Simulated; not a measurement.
# BClRh3, a composed functional: a self-consistent calculation at fixed positions

Program: an electronic-structure code (development build), plane waves with its own PAW datasets. The cell is a known structure type with other elements put in, then strained and with its atoms displaced. It was generated, and needn't be a real material.

## Input

Lengths are in Å, energies in eV and positions fractional. Keys for the starting density, mixing and convergence are left out.

```yaml
crystal:
  lattice:
    - [4.171082, 0.041137, -0.144814]
    - [0.041137, 4.256983, -0.052428]
    - [-0.144814, -0.052428, 4.257539]
  atoms:
    - { symbol: B, position: [0.439537, 0.51377, 0.461944] }
    - { symbol: Cl, position: [0.004578, 0.005942, 0.993398] }
    - { symbol: Rh, position: [0.988657, 0.516001, 0.502025] }
    - { symbol: Rh, position: [0.516716, 0.017593, 0.509389] }
    - { symbol: Rh, position: [0.512287, 0.54894, 0.955314] }
kpoints:
  mp_grid: { grid: [4, 4, 4], shift: [0.0, 0.5, 0.0] }
magnetization:
  spin_polarized: false
scf:
  occupations: { method: fermi_dirac }
  lower_state_search: "off"
hamiltonian:
  pseudopotentials: { kind: paw }
  xc:
    exchange: { pbe: { weight: 1.0, kappa: 0.53, mu: 0.1257 } }
    correlation: { pbe: { weight: 1.0, beta: 0.065 } }
basis:
  ecutwfc: 420
```

## Result

- Free energy: -20196.6131 eV per cell, -4039.3226 eV per atom (its zero depends on the PAW datasets)
- Energy extrapolated to zero smearing: -20196.4788 eV per cell
- Valence electrons: 61
- k-points at the start of the run: 32
- Spin: not polarised

Electrons near each atom are the smooth valence density's integral over a sphere (radii in Å: B 1.15, Cl 1.28, Rh 1.40). The spheres may overlap, only waves up to 11 Å⁻¹ are summed, and the values aren't ionic charges.

| Atom | Electrons |
|---|---|
| B 1 | 3.37 |
| Cl 2 | 6.02 |
| Rh 3 | 16.27 |
| Rh 4 | 16.13 |
| Rh 5 | 16.15 |

Long-wave Fourier components of the smooth valence density, as its integral over the cell times exp(-iG·r), in electrons:

| h k l | d, Å | Re | Im |
|---|---|---|---|
| 0 1 0 | 4.255 | -9.82 | 3.86 |
| 0 0 1 | 4.249 | -10.9 | 4.37 |
| 1 0 0 | 4.163 | -10.1 | 2.41 |
| 1 0 -1 | 3.081 | -5.27 | 2.42 |
| 0 1 -1 | 3.043 | -4.21 | 4.89 |
| 1 1 0 | 3.003 | -6.50 | -1.20 |
| 0 1 1 | 2.972 | -5.79 | 1.05 |
| 1 -1 0 | 2.949 | -6.13 | 1.21 |
| 1 0 1 | 2.877 | -5.93 | -3.59 |
| 1 1 -1 | 2.533 | 26.6 | -7.53 |
| 1 -1 -1 | 2.460 | 27.6 | 1.40 |
| 1 -1 1 | 2.387 | 25.8 | 4.58 |
| 1 1 1 | 2.380 | 26.5 | -4.03 |
| 0 2 0 | 2.128 | 22.5 | -7.50 |

This state isn't known to be the ground state.
